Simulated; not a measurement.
# Zn6Lu2, BLYP: a self-consistent calculation at fixed positions

Program: an electronic-structure code (development build), plane waves with its own PAW datasets. The cell is a known structure type with other elements put in, at an estimated volume. It was generated, and needn't be a real material.

## Input

Lengths are in Å, energies in eV and positions fractional. Keys for the starting density, mixing and convergence are left out.

```yaml
crystal:
  lattice:
    - [3.18666, 4.693852, 0.0]
    - [3.18666, -4.693852, 0.0]
    - [0.0, 0.0, -4.258699]
  atoms:
    - { symbol: Zn, position: [0.3079, 0.1179, 0.75] }
    - { symbol: Zn, position: [0.6921, 0.8821, 0.25] }
    - { symbol: Zn, position: [0.1179, 0.3079, 0.25] }
    - { symbol: Zn, position: [0.8821, 0.6921, 0.75] }
    - { symbol: Lu, position: [0.3679, 0.6321, 0.75] }
    - { symbol: Lu, position: [0.6321, 0.3679, 0.25] }
    - { symbol: Zn, position: [0.8249, 0.1751, 0.75] }
    - { symbol: Zn, position: [0.1751, 0.8249, 0.25] }
kpoints:
  mp_grid: { grid: [4, 4, 4], shift: [0.0, 0.0, 0.0] }
magnetization:
  spin_polarized: false
scf:
  occupations: { method: fermi_dirac }
  lower_state_search: "off"
hamiltonian:
  pseudopotentials: { kind: paw }
  xc: blyp
basis:
  ecutwfc: 420
```

## Result

- Free energy: -49483.7087 eV per cell, -6185.4636 eV per atom (its zero depends on the PAW datasets)
- Energy extrapolated to zero smearing: -49483.6719 eV per cell
- Valence electrons: 122
- k-points at the start of the run: 21
- Spin: not polarised

Electrons near each atom are the smooth valence density's integral over a sphere (radii in Å: Zn 1.40, Lu 1.40). The spheres may overlap, only waves up to 11 Å⁻¹ are summed, and the values aren't ionic charges.

| Atom | Electrons |
|---|---|
| Zn 1 | 11.51 |
| Zn 2 | 11.51 |
| Zn 3 | 11.51 |
| Zn 4 | 11.51 |
| Lu 5 | 23.08 |
| Lu 6 | 23.08 |
| Zn 7 | 11.48 |
| Zn 8 | 11.48 |

Long-wave Fourier components of the smooth valence density, as the integral over the cell of the density times exp(-iG·r), in electrons:

| h k l | d, Å | Re | Im |
|---|---|---|---|
| 1 0 0 | 5.273 | -11.7 | 0.00 |
| 0 1 0 | 5.273 | -11.7 | 0.00 |
| 1 -1 0 | 4.694 | -0.73 | 0.00 |
| 0 1 1 | 3.313 | -15.5 | 0.00 |
| 0 1 -1 | 3.313 | 15.5 | 0.00 |
| 1 0 1 | 3.313 | 15.5 | 0.00 |
| 1 0 -1 | 3.313 | -15.5 | 0.00 |
| 1 1 0 | 3.187 | 21.8 | 0.00 |
| 1 -1 1 | 3.154 | -16.9 | 0.00 |
| 1 -1 -1 | 3.154 | 16.9 | 0.00 |
| 2 -1 0 | 2.809 | 8.39 | 0.00 |
| 1 -2 0 | 2.809 | 8.39 | 0.00 |
| 2 0 0 | 2.636 | -22.4 | 0.00 |
| 0 2 0 | 2.636 | -22.4 | 0.00 |

This state isn't known to be the ground state.
